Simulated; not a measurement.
# F3Be2, PBE: a self-consistent calculation at fixed positions

Program: an electronic-structure code (development build), plane waves with its own PAW datasets. The cell is a crystal's, with a point defect. It was generated, and needn't be a real material.

## Input

Lengths are in Å, energies in eV and positions fractional. Keys for the starting density, mixing and convergence are left out.

```yaml
crystal:
  lattice:
    - [0.007853, 0.059461, 4.02543]
    - [4.157891, -0.19235, 0.007941]
    - [1.896554, 3.77852, -1.952963]
  atoms:
    - { symbol: F, position: [0.110154, 0.085549, 0.218034] }
    - { symbol: F, position: [0.380962, 0.319505, 0.782443] }
    - { symbol: F, position: [0.607721, 0.684226, 0.209637] }
    - { symbol: Be, position: [0.248667, 0.015063, 0.994163] }
    - { symbol: Be, position: [0.750948, 0.011095, 0.992753] }
kpoints:
  mp_grid: { grid: [5, 5, 5], shift: [0.5, 0.5, 0.5] }
magnetization:
  spin_polarized: false
scf:
  occupations: { method: fermi_dirac }
  lower_state_search: "off"
hamiltonian:
  pseudopotentials: { kind: paw }
  xc: pbe
basis:
  ecutwfc: 420
```

## Result

- Free energy: -2613.0503 eV per cell, -522.6101 eV per atom (its zero depends on the PAW datasets)
- Energy extrapolated to zero smearing: -2613.0132 eV per cell
- Valence electrons: 25
- k-points at the start of the run: 63
- Spin: not polarised

Electrons near each atom are the smooth valence density's integral over a sphere (radii in Å: F 0.96, Be 1.31). The spheres may overlap, only waves up to 11 Å⁻¹ are summed, and the values aren't ionic charges.

| Atom | Electrons |
|---|---|
| F 1 | 6.83 |
| F 2 | 6.77 |
| F 3 | 6.74 |
| Be 4 | 4.88 |
| Be 5 | 4.29 |

Long-wave Fourier components of the smooth valence density, as its integral over the cell times exp(-iG·r), in electrons:

| h k l | d, Å | Re | Im |
|---|---|---|---|
| 0 0 1 | 3.891 | 5.58 | -5.70 |
| 0 1 0 | 3.806 | 1.76 | -3.09 |
| 1 0 0 | 3.618 | -4.30 | -4.06 |
| 1 0 -1 | 3.532 | -4.82 | 3.51 |
| 0 1 1 | 3.526 | 8.76 | -5.36 |
| 1 1 0 | 2.896 | -1.21 | -5.09 |
| 1 -1 -1 | 2.879 | -0.23 | 4.90 |
| 1 -1 0 | 2.414 | 13.4 | -0.32 |
| 1 1 -1 | 2.372 | 12.9 | 0.62 |
| 0 1 -1 | 2.296 | -5.43 | 3.60 |
| 1 1 1 | 2.276 | -12.9 | -2.79 |
| 1 -1 -2 | 2.226 | -12.6 | 2.36 |
| 1 0 1 | 2.210 | 1.99 | -3.66 |
| 1 0 -2 | 2.152 | 1.35 | 3.77 |

This state isn't known to be the ground state.
